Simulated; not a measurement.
# S6P2Ag2, PBE: a self-consistent calculation at fixed positions

Program: an electronic-structure code (development build), plane waves with its own PAW datasets. The cell matches entry 2105351 of the Crystallography Open Database, at 0.971 times its volume per atom.

## Input

Lengths are in Å, energies in eV and positions fractional. Keys for the starting density, mixing and convergence are left out.

```yaml
crystal:
  lattice:
    - [5.551093, 3.465348, 0.0]
    - [5.551093, -3.465348, 0.0]
    - [1.554673, -3.465348, -5.33516]
  atoms:
    - { symbol: S, position: [0.1818, 0.1349, 0.0469] }
    - { symbol: S, position: [0.8182, 0.8651, 0.9531] }
    - { symbol: P, position: [0.3455, 0.937, 0.4085] }
    - { symbol: P, position: [0.6545, 0.063, 0.5915] }
    - { symbol: S, position: [0.279, 0.221, 0.5] }
    - { symbol: S, position: [0.721, 0.779, 0.5] }
    - { symbol: S, position: [0.2905, 0.6485, 0.642] }
    - { symbol: S, position: [0.7095, 0.3515, 0.358] }
    - { symbol: Ag, position: [0.2715, 0.7285, 0.0] }
    - { symbol: Ag, position: [0.7285, 0.2715, 0.0] }
kpoints:
  mp_grid: { grid: [4, 4, 4], shift: [0.0, 0.0, 0.5] }
magnetization:
  spin_polarized: false
scf:
  occupations: { method: fermi_dirac }
  lower_state_search: "off"
hamiltonian:
  pseudopotentials: { kind: paw }
  xc: pbe
basis:
  ecutwfc: 420
```

## Result

- Free energy: -22106.1050 eV per cell, -2210.6105 eV per atom (its zero depends on the PAW datasets)
- Energy extrapolated to zero smearing: -22106.1048 eV per cell
- Valence electrons: 84
- k-points at the start of the run: 20
- Spin: not polarised

Electrons near each atom are the smooth valence density's integral over a sphere (radii in Å: S 1.32, P 1.39, Ag 1.40). The spheres may overlap, only waves up to 11 Å⁻¹ are summed, and the values aren't ionic charges.

| Atom | Electrons |
|---|---|
| S 1 | 5.52 |
| S 2 | 5.52 |
| P 3 | 5.72 |
| P 4 | 5.72 |
| S 5 | 5.54 |
| S 6 | 5.54 |
| S 7 | 5.50 |
| S 8 | 5.50 |
| Ag 9 | 17.97 |
| Ag 10 | 17.97 |

Long-wave Fourier components of the smooth valence density, as the integral over the cell of the density times exp(-iG·r), in electrons:

| h k l | d, Å | Re | Im |
|---|---|---|---|
| 0 1 1 | 5.465 | -8.61 | 0.00 |
| 1 0 0 | 5.465 | -8.61 | 0.00 |
| 0 0 1 | 5.335 | 21.1 | 0.00 |
| 1 1 0 | 5.329 | 27.2 | 0.00 |
| 0 1 0 | 4.804 | 3.79 | 0.00 |
| 1 0 -1 | 4.804 | 3.79 | 0.00 |
| 1 1 1 | 4.443 | 24.4 | 0.00 |
| 1 -1 -1 | 3.465 | -15.5 | 0.00 |
| 1 1 -1 | 3.333 | 33.2 | 0.00 |
| 0 1 2 | 3.263 | 3.68 | 0.00 |
| 1 0 1 | 3.263 | 3.68 | 0.00 |
| 1 2 1 | 3.261 | -10.4 | 0.00 |
| 2 1 0 | 3.261 | -10.4 | 0.00 |
| 1 -1 0 | 2.906 | -20.3 | 0.00 |

This state isn't known to be the ground state.
